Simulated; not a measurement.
# P2Ni2LuZr2Sn2Pd2, r2SCAN +U: a self-consistent calculation at fixed positions

Program: an electronic-structure code (development build), plane waves with its own PAW datasets. The cell is a stack of two films. It was generated, and needn't be a real material.

## Input

Lengths are in Å, energies in eV and positions fractional. Keys for the starting density, mixing and convergence are left out.

```yaml
crystal:
  lattice:
    - [5.132163, -0.095944, -0.031005]
    - [1.953378, -3.815693, -0.027798]
    - [-0.071119, 0.049769, 11.48034]
  atoms:
    - { symbol: P, position: [0.198992, 0.481482, 0.160274] }
    - { symbol: P, position: [0.790445, 0.663862, 0.246112] }
    - { symbol: Ni, position: [0.574725, 0.295227, 0.304474], spin: 2.0 }
    - { symbol: Ni, position: [0.4303, 0.839905, 0.120665], spin: -2.0 }
    - { symbol: Lu, position: [0.831933, 0.198554, 0.032235] }
    - { symbol: Zr, position: [0.575529, 0.731125, 0.420368] }
    - { symbol: Zr, position: [0.871231, 0.029932, 0.71906] }
    - { symbol: Sn, position: [0.89756, 0.044544, 0.485986] }
    - { symbol: Sn, position: [0.236659, 0.368098, 0.803156] }
    - { symbol: Pd, position: [0.194284, 0.379444, 0.549734], spin: -1.0 }
    - { symbol: Pd, position: [0.555931, 0.709032, 0.864603], spin: 1.0 }
kpoints:
  mp_grid: { grid: [4, 5, 2], shift: [0.0, 0.5, 0.5] }
magnetization:
  spin_polarized: true
scf:
  occupations: { method: fermi_dirac }
hamiltonian:
  pseudopotentials: { kind: paw }
  xc: r2scan
  hubbard:
    projectors: all-electron-ortho-atomic
    sites:
      - { species: Ni, l: d, u_eff: 5.96 }
      - { species: Pd, l: d, u_eff: 2.94 }
basis:
  ecutwfc: 500
```

## Result

- Free energy: -62387.2726 eV per cell, -5671.5702 eV per atom (its zero depends on the PAW datasets)
- Energy extrapolated to zero smearing: -62387.2045 eV per cell
- Valence electrons: 159
- k-points at the start of the run: 20
- Spin: collinear
- Total spin moment of the cell: about -0.4 μB

Electrons near each atom are the smooth valence density's integral over a sphere (radii in Å: P 1.39, Ni 1.38, Lu 1.40, Zr 1.40, Sn 1.40, Pd 1.40). The spheres may overlap, only waves up to 11 Å⁻¹ are summed, and the values aren't ionic charges. The spin moments are the program's own, from other spheres that don't overlap.

| Atom | Electrons | Spin moment, μB |
|---|---|---|
| P 1 | 4.83 | -0.03 |
| P 2 | 5.29 | 0.00 |
| Ni 3 | 17.99 | 0.75 |
| Ni 4 | 17.75 | -0.94 |
| Lu 5 | 22.71 | 0.00 |
| Zr 6 | 10.42 | -0.06 |
| Zr 7 | 9.92 | 0.01 |
| Sn 8 | 12.73 | -0.01 |
| Sn 9 | 12.43 | 0.00 |
| Pd 10 | 17.40 | 0.01 |
| Pd 11 | 17.39 | 0.01 |

Long-wave Fourier components of the smooth valence density, as its integral over the cell times exp(-iG·r), in electrons:

| h k l | d, Å | Re | Im |
|---|---|---|---|
| 0 0 1 | 11.479 | 6.95 | -6.53 |
| 0 0 2 | 5.740 | 12.4 | 2.07 |
| 1 0 0 | 4.524 | -17.4 | 15.4 |
| 1 0 -1 | 4.219 | -24.7 | -8.80 |
| 1 0 1 | 4.199 | 1.21 | 30.0 |
| 1 1 0 | 3.964 | 14.9 | -6.75 |
| 0 0 3 | 3.826 | -17.4 | -15.2 |
| 0 1 0 | 3.778 | 1.50 | -17.9 |
| 1 1 -1 | 3.764 | 17.2 | -13.6 |
| 1 1 1 | 3.729 | 9.41 | -42.0 |
| 0 1 -1 | 3.598 | 9.24 | 12.3 |
| 0 1 1 | 3.580 | 4.48 | 3.42 |
| 1 0 -2 | 3.565 | 35.0 | 27.1 |
| 1 0 2 | 3.541 | 7.23 | -12.2 |

This state isn't known to be the ground state.
